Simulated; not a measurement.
# O6B2Sn2, LDA: a self-consistent calculation at fixed positions

Program: an electronic-structure code (development build), plane waves with its own PAW datasets. The cell is a known structure type with other elements put in, then strained and with its atoms displaced. It was generated, and needn't be a real material.

## Input

Lengths are in Å, energies in eV and positions fractional. Keys for the starting density, mixing and convergence are left out.

```yaml
crystal:
  lattice:
    - [2.019393, 3.48928, -0.037073]
    - [-1.990915, 3.472838, 0.017955]
    - [-0.114887, -0.023044, 8.491634]
  atoms:
    - { symbol: O, position: [0.138896, 0.143965, 0.261] }
    - { symbol: O, position: [0.839215, 0.262365, 0.738356] }
    - { symbol: O, position: [0.713124, 0.151853, 0.253066] }
    - { symbol: O, position: [0.848801, 0.83495, 0.740772] }
    - { symbol: O, position: [0.169738, 0.707907, 0.239879] }
    - { symbol: O, position: [0.281363, 0.832231, 0.735873] }
    - { symbol: B, position: [0.315406, 0.356687, 0.257054] }
    - { symbol: B, position: [0.692034, 0.62376, 0.751347] }
    - { symbol: Sn, position: [0.966425, 0.999316, 0.002228] }
    - { symbol: Sn, position: [0.026444, 0.989789, 0.502189] }
kpoints:
  mp_grid: { grid: [5, 5, 2], shift: [0.0, 0.0, 0.5] }
magnetization:
  spin_polarized: false
scf:
  occupations: { method: fermi_dirac }
  lower_state_search: "off"
hamiltonian:
  pseudopotentials: { kind: paw }
  xc: lda
basis:
  ecutwfc: 420
```

## Result

- Free energy: -15373.6871 eV per cell, -1537.3687 eV per atom (its zero depends on the PAW datasets)
- Energy extrapolated to zero smearing: -15373.6083 eV per cell
- Valence electrons: 70
- k-points at the start of the run: 25
- Spin: not polarised

Electrons near each atom are the smooth valence density's integral over a sphere (radii in Å: O 0.95, B 1.15, Sn 1.40). The spheres may overlap, only waves up to 11 Å⁻¹ are summed, and the values aren't ionic charges.

| Atom | Electrons |
|---|---|
| O 1 | 5.88 |
| O 2 | 6.00 |
| O 3 | 5.83 |
| O 4 | 5.95 |
| O 5 | 6.04 |
| O 6 | 5.81 |
| B 7 | 6.15 |
| B 8 | 6.09 |
| Sn 9 | 12.13 |
| Sn 10 | 12.26 |

Long-wave Fourier components of the smooth valence density, as its integral over the cell times exp(-iG·r), in electrons:

| h k l | d, Å | Re | Im |
|---|---|---|---|
| 0 0 1 | 8.489 | -1.50 | -0.03 |
| 0 0 2 | 4.245 | -14.1 | -2.38 |
| 1 0 0 | 3.486 | 25.3 | 0.48 |
| 1 1 0 | 3.481 | 27.6 | 1.64 |
| 0 1 0 | 3.462 | 24.8 | 0.99 |
| 1 0 -1 | 3.255 | 8.44 | 2.92 |
| 0 1 1 | 3.229 | -8.90 | -0.30 |
| 1 1 -1 | 3.227 | -6.69 | 3.33 |
| 1 1 1 | 3.215 | 5.89 | 3.27 |
| 1 0 1 | 3.196 | -9.04 | 3.19 |
| 0 1 -1 | 3.183 | 7.63 | 0.04 |
| 0 0 3 | 2.830 | 3.27 | 0.13 |
| 1 0 -2 | 2.730 | 8.08 | 0.99 |
| 0 1 2 | 2.711 | 10.5 | -0.18 |

This state isn't known to be the ground state.
